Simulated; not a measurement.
# Pb2F2Br2, PBE: a self-consistent calculation at fixed positions

Program: an electronic-structure code (development build), plane waves with its own PAW datasets. The cell is strained, with displaced atoms. It was generated, and needn't be a real material.

## Input

Lengths are in Å, energies in eV and positions fractional. Keys for the starting density, mixing and convergence are left out.

```yaml
crystal:
  lattice:
    - [4.020032, -0.000671, -0.002363]
    - [-0.000671, 4.020807, -0.000151]
    - [-0.00429, -0.000275, 7.304038]
  atoms:
    - { symbol: Pb, position: [0.994456, 0.527366, 0.19813] }
    - { symbol: Pb, position: [0.505061, 0.00411, 0.797724] }
    - { symbol: F, position: [0.982511, 0.043419, 0.012182] }
    - { symbol: F, position: [0.490284, 0.509185, 0.024237] }
    - { symbol: Br, position: [0.98577, 0.464555, 0.644393] }
    - { symbol: Br, position: [0.493645, 0.969612, 0.337492] }
kpoints:
  mp_grid: { grid: [5, 5, 3], shift: [0.5, 0.5, 0.0] }
magnetization:
  spin_polarized: false
scf:
  occupations: { method: fermi_dirac }
  lower_state_search: "off"
hamiltonian:
  pseudopotentials: { kind: paw }
  xc: pbe
basis:
  ecutwfc: 420
```

## Result

- Free energy: -30999.3286 eV per cell, -5166.5548 eV per atom (its zero depends on the PAW datasets)
- Energy extrapolated to zero smearing: -30999.3286 eV per cell
- Valence electrons: 56
- k-points at the start of the run: 38
- Spin: not polarised

Electrons near each atom are the smooth valence density's integral over a sphere (radii in Å: Pb 1.40, F 0.96, Br 1.40). The spheres may overlap, only waves up to 11 Å⁻¹ are summed, and the values aren't ionic charges.

| Atom | Electrons |
|---|---|
| Pb 1 | 11.90 |
| Pb 2 | 11.80 |
| F 3 | 6.70 |
| F 4 | 6.71 |
| Br 5 | 6.13 |
| Br 6 | 6.18 |

Long-wave Fourier components of the smooth valence density, as its integral over the cell times exp(-iG·r), in electrons:

| h k l | d, Å | Re | Im |
|---|---|---|---|
| 0 0 1 | 7.304 | 14.0 | -1.91 |
| 0 1 0 | 4.021 | -0.06 | -0.06 |
| 1 0 0 | 4.020 | -0.04 | 1.13 |
| 0 0 2 | 3.652 | -5.49 | -3.35 |
| 1 0 -1 | 3.524 | 0.28 | 10.1 |
| 0 1 -1 | 3.522 | -2.81 | -11.4 |
| 0 1 1 | 3.522 | 2.76 | 10.0 |
| 1 0 1 | 3.520 | -0.44 | -9.47 |
| 1 -1 0 | 2.843 | -8.85 | 1.97 |
| 1 1 0 | 2.842 | -8.41 | -0.92 |
| 1 0 -2 | 2.705 | 0.50 | 11.2 |
| 0 1 -2 | 2.704 | -0.47 | -14.6 |
| 0 1 2 | 2.703 | -0.98 | 10.7 |
| 1 0 2 | 2.701 | 1.11 | -11.4 |

This state isn't known to be the ground state.
